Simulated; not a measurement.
# CsZn4As3, r2SCAN: a self-consistent calculation at fixed positions

Program: an electronic-structure code (development build), plane waves with its own PAW datasets. The cell is strained, with displaced atoms. It was generated, and needn't be a real material.

## Input

Lengths are in Å, energies in eV and positions fractional. Keys for the starting density, mixing and convergence are left out.

```yaml
crystal:
  lattice:
    - [4.197602, -0.000946, -0.060105]
    - [-0.000946, 4.130583, 0.053156]
    - [-0.152041, 0.134465, 10.826201]
  atoms:
    - { symbol: Cs, position: [0.02537, 0.969829, 0.469111] }
    - { symbol: Zn, position: [0.015619, 0.606163, 0.165792] }
    - { symbol: Zn, position: [0.462762, 0.961153, 0.164057] }
    - { symbol: Zn, position: [0.916186, 0.506627, 0.880976] }
    - { symbol: Zn, position: [0.532476, 0.045014, 0.844062] }
    - { symbol: As, position: [0.492251, 0.492793, 0.265003] }
    - { symbol: As, position: [0.445408, 0.414625, 0.706839] }
    - { symbol: As, position: [0.038119, 0.000583, 0.993365] }
kpoints:
  mp_grid: { grid: [4, 4, 2], shift: [0.5, 0.0, 0.0] }
magnetization:
  spin_polarized: false
scf:
  occupations: { method: fermi_dirac, width: 0.0315 }
  lower_state_search: "off"
hamiltonian:
  pseudopotentials: { kind: paw }
  xc: r2scan
basis:
  ecutwfc: 500
```

## Result

- Free energy: -33583.2634 eV per cell, -4197.9079 eV per atom (its zero depends on the PAW datasets)
- Energy extrapolated to zero smearing: -33583.2631 eV per cell
- Valence electrons: 102
- k-points at the start of the run: 16
- Spin: not polarised

Electrons near each atom are the smooth valence density's integral over a sphere (radii in Å: Cs 1.40, Zn 1.40, As 1.40). The spheres may overlap, only waves up to 11 Å⁻¹ are summed, and the values aren't ionic charges.

| Atom | Electrons |
|---|---|
| Cs 1 | 6.69 |
| Zn 2 | 11.52 |
| Zn 3 | 11.57 |
| Zn 4 | 11.30 |
| Zn 5 | 11.50 |
| As 6 | 14.46 |
| As 7 | 14.16 |
| As 8 | 14.34 |

Long-wave Fourier components of the smooth valence density, as its integral over the cell times exp(-iG·r), in electrons:

| h k l | d, Å | Re | Im |
|---|---|---|---|
| 0 0 1 | 10.820 | 28.0 | -3.76 |
| 0 0 2 | 5.410 | -18.9 | 0.83 |
| 1 0 0 | 4.196 | -7.91 | -4.63 |
| 0 1 0 | 4.130 | -4.30 | 0.23 |
| 1 0 -1 | 3.950 | 16.3 | 3.72 |
| 0 1 1 | 3.891 | 24.7 | 4.98 |
| 1 0 1 | 3.876 | 7.56 | 0.27 |
| 0 1 -1 | 3.826 | -4.08 | 2.49 |
| 0 0 3 | 3.607 | -13.9 | 10.6 |
| 1 0 -2 | 3.362 | 46.9 | -3.36 |
| 0 1 2 | 3.323 | 33.6 | 5.49 |
| 1 0 2 | 3.271 | 26.3 | 6.47 |
| 0 1 -2 | 3.243 | 21.9 | 0.62 |
| 1 1 0 | 2.943 | 0.81 | 8.27 |

This state isn't known to be the ground state.
